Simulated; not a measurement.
# SnYAu, a composed functional: a self-consistent calculation at fixed positions

Program: an electronic-structure code (development build), plane waves with its own PAW datasets. The cell is a known structure type with other elements put in, at an estimated volume. It was generated, and needn't be a real material.

## Input

Lengths are in Å, energies in eV and positions fractional. Keys for the starting density, mixing and convergence are left out.

```yaml
crystal:
  lattice:
    - [0.0, 3.305082, 3.305082]
    - [3.305082, 0.0, 3.305082]
    - [3.305082, 3.305082, 0.0]
  atoms:
    - { symbol: Sn, position: [0.0, 0.0, 0.0] }
    - { symbol: "Y", position: [0.5, 0.5, 0.5] }
    - { symbol: Au, position: [0.25, 0.25, 0.25] }
kpoints:
  mp_grid: { grid: [5, 5, 5], shift: [0.0, 0.0, 0.0] }
magnetization:
  spin_polarized: false
scf:
  occupations: { method: fermi_dirac }
  lower_state_search: "off"
hamiltonian:
  pseudopotentials: { kind: paw }
  xc: { exchange: { rpw86: 0.23, slater: 0.77 }, correlation: pbe }
basis:
  ecutwfc: 420
```

## Result

- Free energy: -22504.8531 eV per cell, -7501.6177 eV per atom (its zero depends on the PAW datasets)
- Energy extrapolated to zero smearing: -22504.8466 eV per cell
- Valence electrons: 44
- k-points at the start of the run: 10
- Spin: not polarised

Electrons near each atom are the smooth valence density's integral over a sphere (radii in Å: Sn 1.40, Y 1.40, Au 1.40). The spheres may overlap, only waves up to 11 Å⁻¹ are summed, and the values aren't ionic charges.

| Atom | Electrons |
|---|---|
| Sn 1 | 12.33 |
| Y 2 | 8.94 |
| Au 3 | 18.04 |

Long-wave Fourier components of the smooth valence density, as the integral over the cell of the density times exp(-iG·r), in electrons:

| h k l | d, Å | Re | Im |
|---|---|---|---|
| 0 1 0 | 3.816 | 3.12 | -13.9 |
| 1 0 0 | 3.816 | 3.12 | -13.9 |
| 0 0 1 | 3.816 | 3.12 | -13.9 |
| 1 1 1 | 3.816 | 3.12 | 13.9 |
| 0 1 1 | 3.305 | 1.97 | 0.00 |
| 1 0 1 | 3.305 | 1.97 | 0.00 |
| 1 1 0 | 3.305 | 1.97 | 0.00 |
| 1 -1 0 | 2.337 | 18.8 | 0.00 |
| 0 1 -1 | 2.337 | 18.8 | 0.00 |
| 1 0 -1 | 2.337 | 18.8 | 0.00 |
| 1 1 2 | 2.337 | 18.8 | 0.00 |
| 1 2 1 | 2.337 | 18.8 | 0.00 |
| 2 1 1 | 2.337 | 18.8 | 0.00 |
| 1 -1 1 | 1.993 | 2.34 | -6.84 |

This state isn't known to be the ground state.
